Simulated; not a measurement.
# Cu2GeAgSe4, PBE: a self-consistent calculation at fixed positions

Program: an electronic-structure code (development build), plane waves with its own PAW datasets. The cell is a known structure type with other elements put in, at an estimated volume. It was generated, and needn't be a real material.

## Input

Lengths are in Å, energies in eV and positions fractional. Keys for the starting density, mixing and convergence are left out.

```yaml
crystal:
  lattice:
    - [0.0, 5.6685, 0.0]
    - [5.6685, 0.0, 0.0]
    - [2.83425, 2.83425, -5.580003]
  atoms:
    - { symbol: Cu, position: [0.25, 0.75, 0.5] }
    - { symbol: Cu, position: [0.75, 0.25, 0.5] }
    - { symbol: Ge, position: [0.5, 0.5, 0.0] }
    - { symbol: Ag, position: [0.0, 0.0, 0.0] }
    - { symbol: Se, position: [0.3794, 0.3794, 0.7526] }
    - { symbol: Se, position: [0.6206, 0.132, 0.2474] }
    - { symbol: Se, position: [0.868, 0.868, 0.7526] }
    - { symbol: Se, position: [0.132, 0.6206, 0.2474] }
kpoints:
  mp_grid: { grid: [4, 4, 3], shift: [0.5, 0.5, 0.5] }
magnetization:
  spin_polarized: false
scf:
  occupations: { method: fermi_dirac, width: 0.033 }
  lower_state_search: "off"
hamiltonian:
  pseudopotentials: { kind: paw }
  xc: pbe
basis:
  ecutwfc: 420
```

## Result

- Free energy: -47013.6181 eV per cell, -5876.7023 eV per atom (its zero depends on the PAW datasets)
- Energy extrapolated to zero smearing: -47013.6059 eV per cell
- Valence electrons: 135
- k-points at the start of the run: 16
- Spin: not polarised

Electrons near each atom are the smooth valence density's integral over a sphere (radii in Å: Cu 1.40, Ge 1.40, Ag 1.40, Se 1.40). The spheres may overlap, only waves up to 11 Å⁻¹ are summed, and the values aren't ionic charges.

| Atom | Electrons |
|---|---|
| Cu 1 | 18.47 |
| Cu 2 | 18.47 |
| Ge 3 | 13.03 |
| Ag 4 | 18.25 |
| Se 5 | 15.12 |
| Se 6 | 15.12 |
| Se 7 | 15.12 |
| Se 8 | 15.12 |

Long-wave Fourier components of the smooth valence density, as its integral over the cell times exp(-iG·r), in electrons:

| h k l | d, Å | Re | Im |
|---|---|---|---|
| 0 0 1 | 5.580 | -5.01 | 0.00 |
| 0 1 0 | 5.054 | 2.94 | 0.00 |
| 1 0 0 | 5.054 | 2.94 | 0.00 |
| 0 1 1 | 5.054 | 2.95 | 0.00 |
| 1 0 1 | 5.054 | 2.95 | 0.00 |
| 1 1 1 | 4.008 | -6.47 | 0.00 |
| 1 -1 0 | 4.008 | -6.47 | 0.00 |
| 1 1 0 | 3.255 | 53.5 | 45.6 |
| 1 -1 1 | 3.255 | 53.5 | 45.6 |
| 1 -1 -1 | 3.255 | 53.5 | -45.6 |
| 1 1 2 | 3.255 | 53.5 | -45.6 |
| 0 1 2 | 3.110 | 4.36 | 0.00 |
| 0 1 -1 | 3.110 | 4.36 | 0.00 |
| 1 0 2 | 3.110 | 4.36 | 0.00 |

This state isn't known to be the ground state.
